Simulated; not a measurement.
# Cd2Te4O2, a composed functional: a self-consistent calculation at fixed positions

Program: an electronic-structure code (development build), plane waves with its own PAW datasets. The cell is a known structure type with other elements put in, then strained and with its atoms displaced. It was generated, and needn't be a real material.

## Input

Lengths are in Å, energies in eV and positions fractional. Keys for the starting density, mixing and convergence are left out.

```yaml
crystal:
  lattice:
    - [-3.896838, 4.000854, 3.260936]
    - [4.080716, -4.050748, 3.536758]
    - [3.877843, 4.031753, -3.319805]
  atoms:
    - { symbol: Cd, position: [0.251682, 0.258635, 0.002089] }
    - { symbol: Cd, position: [0.749518, 0.741288, 0.991916] }
    - { symbol: Te, position: [0.683463, 0.194599, 0.862493] }
    - { symbol: Te, position: [0.193496, 0.327138, 0.505616] }
    - { symbol: Te, position: [0.331539, 0.820359, 0.150506] }
    - { symbol: Te, position: [0.819927, 0.672772, 0.49542] }
    - { symbol: O, position: [0.745763, 0.252536, 0.489555] }
    - { symbol: O, position: [0.245308, 0.755415, 0.506092] }
kpoints:
  mp_grid: { grid: [2, 2, 2], shift: [0, 0, 0] }
magnetization:
  spin_polarized: false
scf:
  occupations: { method: fermi_dirac }
hamiltonian:
  pseudopotentials: { kind: paw }
  xc:
    exchange: hjs_pbesol
    correlation: pbesol
    exx: { coeff: 0.179, omega: 0.159 }
basis:
  ecutwfc: 420
```

## Result

The hybrid ran on the mesh above. Its free energy and density were then corrected to a 4×4×3 mesh, by adding the change that a PBEsol run showed between the two meshes.

- Free energy: -45195.3515 eV per cell, -5649.4189 eV per atom (its zero depends on the PAW datasets)
- Valence electrons: 116
- k-points at the start of the run: 8
- Spin: not polarised

Electrons near each atom are the smooth valence density's integral over a sphere (radii in Å: Cd 1.40, Te 1.40, O 0.95). The spheres may overlap, only waves up to 11 Å⁻¹ are summed, and the values aren't ionic charges.

| Atom | Electrons |
|---|---|
| Cd 1 | 18.50 |
| Cd 2 | 18.50 |
| Te 3 | 13.76 |
| Te 4 | 13.77 |
| Te 5 | 13.74 |
| Te 6 | 13.75 |
| O 7 | 5.32 |
| O 8 | 5.32 |

Long-wave Fourier components of the smooth valence density, as its integral over the cell times exp(-iG·r), in electrons:

| h k l | d, Å | Re | Im |
|---|---|---|---|
| 1 -1 0 | 5.662 | 14.2 | -1.43 |
| 0 0 1 | 5.638 | 13.7 | -0.06 |
| 0 1 0 | 5.307 | -3.92 | -0.51 |
| 0 1 -1 | 5.223 | -1.61 | 0.12 |
| 1 0 0 | 5.149 | -1.82 | 0.11 |
| 1 0 -1 | 5.030 | 0.52 | 0.36 |
| 1 -1 1 | 4.016 | 13.5 | 2.32 |
| 1 -1 -1 | 3.975 | 12.0 | -0.41 |
| 1 1 -1 | 3.395 | 2.42 | -1.14 |
| 1 -2 0 | 3.233 | -28.7 | 0.52 |
| 1 -2 1 | 3.224 | 27.6 | -0.89 |
| 0 1 1 | 3.207 | 25.5 | -1.70 |
| 1 0 1 | 3.181 | -26.6 | 2.02 |
| 0 1 -2 | 3.151 | -27.6 | -0.70 |

This state isn't known to be the ground state.
